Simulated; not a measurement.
# K2Fe4S6, PBE: a self-consistent calculation at fixed positions

Program: an electronic-structure code (development build), plane waves with its own PAW datasets. The cell matches entry 9000769 of the Crystallography Open Database, at 1.038 times its volume per atom.

## Input

Lengths are in Å, energies in eV and positions fractional. Keys for the starting density, mixing and convergence are left out.

```yaml
crystal:
  lattice:
    - [4.58128695, 5.57864967, 0.0]
    - [4.58128695, -5.57864967, 0.0]
    - [0.0, 0.0, -5.49916442]
  symmetry: { detect: false, time_reversal: true }
  atoms:
    - { symbol: K, position: [0.6699, 0.3301, 0.75] }
    - { symbol: K, position: [0.3301, 0.6699, 0.25] }
    - { symbol: Fe, position: [0.8502, 0.8502, 0.0], spin: 4.0 }
    - { symbol: Fe, position: [0.1498, 0.1498, 0.5], spin: 4.0 }
    - { symbol: Fe, position: [0.1498, 0.1498, 0.0], spin: -4.0 }
    - { symbol: Fe, position: [0.8502, 0.8502, 0.5], spin: 4.0 }
    - { symbol: S, position: [0.1191, 0.8809, 0.75] }
    - { symbol: S, position: [0.8809, 0.1191, 0.25] }
    - { symbol: S, position: [0.6033, 0.8315, 0.75] }
    - { symbol: S, position: [0.3967, 0.1685, 0.25] }
    - { symbol: S, position: [0.8315, 0.6033, 0.25] }
    - { symbol: S, position: [0.1685, 0.3967, 0.75] }
kpoints:
  mp_grid: { grid: [3, 3, 4], shift: [0.5, 0.5, 0.5] }
magnetization:
  spin_polarized: true
scf:
  occupations: { method: fermi_dirac }
  lower_state_search: standard
hamiltonian:
  pseudopotentials: { kind: paw }
  xc: pbe
basis:
  ecutwfc: 420
```

## Result

- Free energy: -26418.6494 eV per cell, -2201.5541 eV per atom (its zero depends on the PAW datasets)
- Energy extrapolated to zero smearing: -26418.6331 eV per cell
- Valence electrons: 118
- k-points at the start of the run: 18
- Spin: collinear
- Total spin moment of the cell: about 0.0 μB

Electrons near each atom are the smooth valence density's integral over a sphere (radii in Å: K 1.40, Fe 1.40, S 1.32). The spheres may overlap, only waves up to 11 Å⁻¹ are summed, and the values aren't ionic charges. The spin moments are the program's own, from other spheres that don't overlap.

| Atom | Electrons | Spin moment, μB |
|---|---|---|
| K 1 | 7.79 | 0.00 |
| K 2 | 7.79 | 0.00 |
| Fe 3 | 15.78 | -2.70 |
| Fe 4 | 15.78 | 2.70 |
| Fe 5 | 15.78 | -2.70 |
| Fe 6 | 15.78 | 2.70 |
| S 7 | 5.42 | 0.00 |
| S 8 | 5.42 | 0.00 |
| S 9 | 5.36 | 0.00 |
| S 10 | 5.36 | 0.00 |
| S 11 | 5.36 | 0.00 |
| S 12 | 5.36 | 0.00 |

Long-wave Fourier components of the smooth valence density, as its integral over the cell times exp(-iG·r), in electrons:

| h k l | d, Å | Re | Im |
|---|---|---|---|
| 0 1 0 | 7.081 | 31.8 | 0.00 |
| 1 0 0 | 7.081 | 31.8 | 0.00 |
| 1 -1 0 | 5.579 | 52.6 | 0.00 |
| 1 1 0 | 4.581 | -10.6 | 0.00 |
| 0 1 1 | 4.343 | 3.65 | 0.00 |
| 0 1 -1 | 4.343 | -3.65 | 0.00 |
| 1 0 1 | 4.343 | -3.65 | 0.00 |
| 1 0 -1 | 4.343 | 3.65 | 0.00 |
| 1 -1 1 | 3.916 | 2.84 | 0.00 |
| 1 -1 -1 | 3.916 | -2.84 | 0.00 |
| 0 2 0 | 3.540 | -22.4 | 0.00 |
| 2 0 0 | 3.540 | -22.4 | 0.00 |
| 1 -2 0 | 3.446 | 37.3 | 0.00 |
| 2 -1 0 | 3.446 | 37.3 | 0.00 |

This state isn't known to be the ground state.
